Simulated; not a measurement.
# H8Ru2Mg4, PBE: a self-consistent calculation at fixed positions

Program: an electronic-structure code (development build), plane waves with its own PAW datasets. The cell is a slab in vacuum. It was generated, and needn't be a real material.

## Input

Lengths are in Å, energies in eV and positions fractional. Keys for the starting density, mixing and convergence are left out.

```yaml
crystal:
  lattice:
    - [5.359695, 0.0, 0.0]
    - [0.071323, 4.812196, 0.0]
    - [0.0, 0.0, 15.994198]
  atoms:
    - { symbol: H, position: [0.585897, 0.534765, 0.259538] }
    - { symbol: H, position: [0.249125, 0.037098, 0.069565] }
    - { symbol: H, position: [0.243207, 0.520587, 0.073329] }
    - { symbol: H, position: [0.587855, 0.005024, 0.268223] }
    - { symbol: Ru, position: [0.748449, 0.781187, 0.222987] }
    - { symbol: Ru, position: [0.060014, 0.242004, 0.122773] }
    - { symbol: H, position: [0.578545, 0.74105, 0.126518] }
    - { symbol: H, position: [0.217845, 0.244186, 0.213446] }
    - { symbol: H, position: [0.850529, 0.251202, 0.047492] }
    - { symbol: H, position: [0.962173, 0.814826, 0.285953] }
    - { symbol: Mg, position: [0.887552, 0.778793, 0.059663] }
    - { symbol: Mg, position: [0.904199, 0.274971, 0.286906] }
    - { symbol: Mg, position: [0.587363, 0.248195, 0.141772] }
    - { symbol: Mg, position: [0.236509, 0.76166, 0.200005] }
kpoints:
  mp_grid: { grid: [4, 4, 1], shift: [0.0, 0.0, 0.0] }
magnetization:
  spin_polarized: false
scf:
  occupations: { method: fermi_dirac }
  lower_state_search: "off"
hamiltonian:
  pseudopotentials: { kind: paw }
  xc: pbe
basis:
  ecutwfc: 420
```

## Result

- Free energy: -19581.0668 eV per cell, -1398.6476 eV per atom (its zero depends on the PAW datasets)
- Energy extrapolated to zero smearing: -19581.0655 eV per cell
- Valence electrons: 80
- k-points at the start of the run: 10
- Spin: not polarised

Electrons near each atom are the smooth valence density's integral over a sphere (radii in Å: H 0.66, Ru 1.40, Mg 1.40). The spheres may overlap, only waves up to 11 Å⁻¹ are summed, and the values aren't ionic charges.

| Atom | Electrons |
|---|---|
| H 1 | 0.73 |
| H 2 | 0.69 |
| H 3 | 0.62 |
| H 4 | 0.75 |
| Ru 5 | 15.81 |
| Ru 6 | 15.57 |
| H 7 | 0.68 |
| H 8 | 0.71 |
| H 9 | 0.71 |
| H 10 | 0.77 |
| Mg 11 | 8.98 |
| Mg 12 | 8.97 |
| Mg 13 | 9.12 |
| Mg 14 | 9.08 |

Long-wave Fourier components of the smooth valence density, as the integral over the cell of the density times exp(-iG·r), in electrons:

| h k l | d, Å | Re | Im |
|---|---|---|---|
| 0 0 1 | 15.994 | 33.3 | -62.4 |
| 0 0 2 | 7.997 | -26.4 | -39.4 |
| 1 0 0 | 5.359 | 18.8 | 14.6 |
| 0 0 3 | 5.331 | -20.7 | 1.94 |
| 1 0 1 | 5.081 | 21.1 | -10.1 |
| 1 0 -1 | 5.081 | -2.91 | 13.7 |
| 0 1 0 | 4.812 | 4.49 | -0.27 |
| 0 1 1 | 4.608 | 3.20 | -4.59 |
| 0 1 -1 | 4.608 | 2.09 | 1.89 |
| 1 0 2 | 4.452 | 0.19 | -14.0 |
| 1 0 -2 | 4.452 | 1.53 | -1.37 |
| 0 1 2 | 4.123 | -3.90 | -7.76 |
| 0 1 -2 | 4.123 | 2.12 | -1.54 |
| 0 0 4 | 3.998 | -0.49 | 0.56 |

This state isn't known to be the ground state.
